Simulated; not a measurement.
# InF2N2H4, PBE: a self-consistent calculation at fixed positions

Program: an electronic-structure code (development build), plane waves with its own PAW datasets. The cell is a known structure type with other elements put in, then strained and with its atoms displaced. It was generated, and needn't be a real material.

## Input

Lengths are in Å, energies in eV and positions fractional. Keys for the starting density, mixing and convergence are left out.

```yaml
crystal:
  lattice:
    - [0.019832, 3.206162, 0.023024]
    - [5.278917, -1.570444, -0.008016]
    - [1.347251, -0.026056, -4.734033]
  atoms:
    - { symbol: In, position: [0.978455, 0.992687, 0.001157] }
    - { symbol: F, position: [0.870966, 0.762374, 0.76364] }
    - { symbol: F, position: [0.11646, 0.241621, 0.235568] }
    - { symbol: "N", position: [0.613075, 0.213756, 0.771081] }
    - { symbol: "N", position: [0.389103, 0.785185, 0.232714] }
    - { symbol: H, position: [0.626432, 0.209562, 0.573574] }
    - { symbol: H, position: [0.395262, 0.776173, 0.441707] }
    - { symbol: H, position: [0.687995, 0.408492, 0.774486] }
    - { symbol: H, position: [0.307893, 0.59965, 0.233448] }
kpoints:
  mp_grid: { grid: [6, 4, 4], shift: [0.5, 0.5, 0.5] }
magnetization:
  spin_polarized: false
scf:
  occupations: { method: methfessel_paxton, width: 0.1124 }
  lower_state_search: "off"
hamiltonian:
  pseudopotentials: { kind: paw }
  xc: pbe
basis:
  ecutwfc: 420
```

## Result

- Free energy: -8045.9391 eV per cell, -893.9932 eV per atom (its zero depends on the PAW datasets)
- Energy extrapolated to zero smearing: -8045.9381 eV per cell
- Valence electrons: 41
- k-points at the start of the run: 48
- Spin: not polarised

Electrons near each atom are the smooth valence density's integral over a sphere (radii in Å: In 1.40, F 0.96, N 1.02, H 0.66). The spheres may overlap, only waves up to 11 Å⁻¹ are summed, and the values aren't ionic charges.

| Atom | Electrons |
|---|---|
| In 1 | 12.32 |
| F 2 | 6.76 |
| F 3 | 6.73 |
| N 4 | 5.32 |
| N 5 | 5.36 |
| H 6 | 1.03 |
| H 7 | 0.95 |
| H 8 | 0.92 |
| H 9 | 1.03 |

Long-wave Fourier components of the smooth valence density, as its integral over the cell times exp(-iG·r), in electrons:

| h k l | d, Å | Re | Im |
|---|---|---|---|
| 0 1 0 | 5.087 | 12.2 | 0.50 |
| 0 0 1 | 4.735 | 11.0 | -0.06 |
| 0 1 1 | 4.063 | 6.05 | 0.38 |
| 0 1 -1 | 3.072 | 10.8 | 0.07 |
| 1 0 0 | 3.071 | 8.94 | 1.42 |
| 1 -1 0 | 3.044 | 9.03 | 1.26 |
| 1 -1 -1 | 2.679 | -4.34 | 0.25 |
| 1 0 1 | 2.662 | -4.96 | 0.65 |
| 0 2 1 | 2.550 | 6.44 | 0.69 |
| 0 2 0 | 2.544 | -9.32 | 0.71 |
| 1 0 -1 | 2.500 | 18.6 | 1.18 |
| 1 -1 1 | 2.456 | 17.9 | 0.72 |
| 0 1 2 | 2.413 | 4.26 | 0.16 |
| 0 0 2 | 2.367 | -8.81 | -0.02 |

This state isn't known to be the ground state.
